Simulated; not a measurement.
# SiI2, B3LYP: a self-consistent calculation at fixed positions

Program: an electronic-structure code (development build), plane waves with its own PAW datasets. The system is an isolated atom, molecule or cluster in a periodic box.

## Input

Lengths are in Å, energies in eV and positions fractional. Keys for the starting density, mixing and convergence are left out.

```yaml
crystal:
  lattice:
    - [14.451099, 0.0, 0.0]
    - [0.0, 12.437997, 0.0]
    - [0.0, 0.0, 13.204632]
  atoms:
    - { symbol: Si, position: [0.50200274, 0.501340357, 0.504960513] }
    - { symbol: I, position: [0.631644099, 0.427974653, 0.596872699] }
    - { symbol: I, position: [0.368355901, 0.572025347, 0.403127301] }
kpoints:
  mp_grid: { grid: [1, 1, 1], shift: [0, 0, 0] }
magnetization:
  spin_polarized: false
scf:
  occupations: { method: fermi_dirac, width: 0.0582 }
hamiltonian:
  pseudopotentials: { kind: paw }
  xc: b3lyp
basis:
  ecutwfc: 420
```

## Result

- Free energy: -15695.0834 eV per cell, -5231.6945 eV per atom (its zero depends on the PAW datasets)
- Valence electrons: 38
- k-points at the start of the run: 1
- Spin: not polarised

Electrons near each atom are the smooth valence density's integral over a sphere (radii in Å: Si 1.40, I 1.40). The spheres may overlap, only waves up to 11 Å⁻¹ are summed, and the values aren't ionic charges.

| Atom | Electrons |
|---|---|
| Si 1 | 2.94 |
| I 2 | 15.15 |
| I 3 | 15.12 |

Long-wave Fourier components of the smooth valence density, as its integral over the cell times exp(-iG·r), in electrons:

| h k l | d, Å | Re | Im |
|---|---|---|---|
| 1 0 0 | 14.451 | -26.1 | -0.01 |
| 0 0 1 | 13.205 | -30.7 | 0.07 |
| 0 1 0 | 12.438 | -33.1 | 0.06 |
| 1 0 1 | 9.748 | 7.61 | -0.09 |
| 1 0 -1 | 9.748 | 34.8 | 0.08 |
| 1 1 0 | 9.427 | 33.2 | -0.05 |
| 1 -1 0 | 9.427 | 12.5 | 0.06 |
| 0 1 1 | 9.054 | 34.8 | -0.12 |
| 0 1 -1 | 9.054 | 18.8 | 0.02 |
| 1 1 1 | 7.672 | -20.3 | 0.13 |
| 1 1 -1 | 7.672 | -33.3 | -0.02 |
| 1 -1 1 | 7.672 | 6.70 | 0.05 |
| 1 -1 -1 | 7.672 | -27.4 | -0.12 |
| 2 0 0 | 7.226 | 0.39 | -0.02 |

This state isn't known to be the ground state.
